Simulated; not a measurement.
# Cs2InNaF6, a composed functional: a self-consistent calculation at fixed positions

Program: an electronic-structure code (development build), plane waves with its own PAW datasets. The cell is a slab in vacuum. It was generated, and needn't be a real material.

## Input

Lengths are in Å, energies in eV and positions fractional. Keys for the starting density, mixing and convergence are left out.

```yaml
crystal:
  lattice:
    - [6.219888, 0.0, 0.0]
    - [2.686506, -5.757603, 0.0]
    - [0.0, 0.0, 20.59709907]
  atoms:
    - { symbol: Cs, position: [0.545812, 0.486002, 0.58692445] }
    - { symbol: Cs, position: [0.870622, 0.851817, 0.46139477] }
    - { symbol: In, position: [0.228549, 0.144284, 0.52999162] }
    - { symbol: Na, position: [0.530357, 0.548135, 0.41267947] }
    - { symbol: F, position: [0.510481, 0.003322, 0.58732053] }
    - { symbol: F, position: [0.065519, 0.432931, 0.57635498] }
    - { symbol: F, position: [0.900055, 0.357452, 0.47432456] }
    - { symbol: F, position: [0.344853, 0.882855, 0.46830647] }
    - { symbol: F, position: [0.35301, 0.322287, 0.47038056] }
    - { symbol: F, position: [0.053557, 0.013283, 0.57982537] }
kpoints:
  mp_grid: { grid: [3, 3, 1], shift: [0.5, 0.0, 0.0] }
magnetization:
  spin_polarized: false
scf:
  occupations: { method: fermi_dirac }
  lower_state_search: "off"
hamiltonian:
  pseudopotentials: { kind: paw }
  xc: { exchange: r2scan, correlation: pbe }
efield:
  axis: 3
  dipole_correction: true
  amplitude: 0.216
basis:
  ecutwfc: 500
```

## Result

- Free energy: -23338.6927 eV per cell, -2333.8693 eV per atom (its zero depends on the PAW datasets)
- Energy extrapolated to zero smearing: -23338.6926 eV per cell
- Valence electrons: 82
- k-points at the start of the run: 5
- Spin: not polarised

Electrons near each atom are the smooth valence density's integral over a sphere (radii in Å: Cs 1.40, In 1.40, Na 1.40, F 0.96). The spheres may overlap, only waves up to 11 Å⁻¹ are summed, and the values aren't ionic charges.

| Atom | Electrons |
|---|---|
| Cs 1 | 6.70 |
| Cs 2 | 6.68 |
| In 3 | 12.19 |
| Na 4 | 8.18 |
| F 5 | 6.76 |
| F 6 | 6.80 |
| F 7 | 6.73 |
| F 8 | 6.80 |
| F 9 | 6.77 |
| F 10 | 6.79 |

Long-wave Fourier components of the smooth valence density, as its integral over the cell times exp(-iG·r), in electrons:

| h k l | d, Å | Re | Im |
|---|---|---|---|
| 0 0 1 | 20.597 | -75.1 | 6.86 |
| 0 0 2 | 10.299 | 56.6 | -10.7 |
| 0 0 3 | 6.866 | -32.2 | 9.93 |
| 0 1 0 | 5.758 | 1.66 | -11.8 |
| 1 0 0 | 5.636 | -4.42 | -14.1 |
| 0 1 1 | 5.545 | 2.46 | 16.7 |
| 0 1 -1 | 5.545 | -6.94 | 6.43 |
| 1 0 1 | 5.437 | 6.50 | 17.0 |
| 1 0 -1 | 5.437 | -0.43 | 10.6 |
| 1 1 0 | 5.301 | -5.25 | -15.8 |
| 0 0 4 | 5.149 | 8.68 | -4.79 |
| 1 1 1 | 5.134 | 7.06 | 9.98 |
| 1 1 -1 | 5.134 | 4.66 | 19.6 |
| 0 1 2 | 5.026 | -4.55 | -19.8 |

This state isn't known to be the ground state.
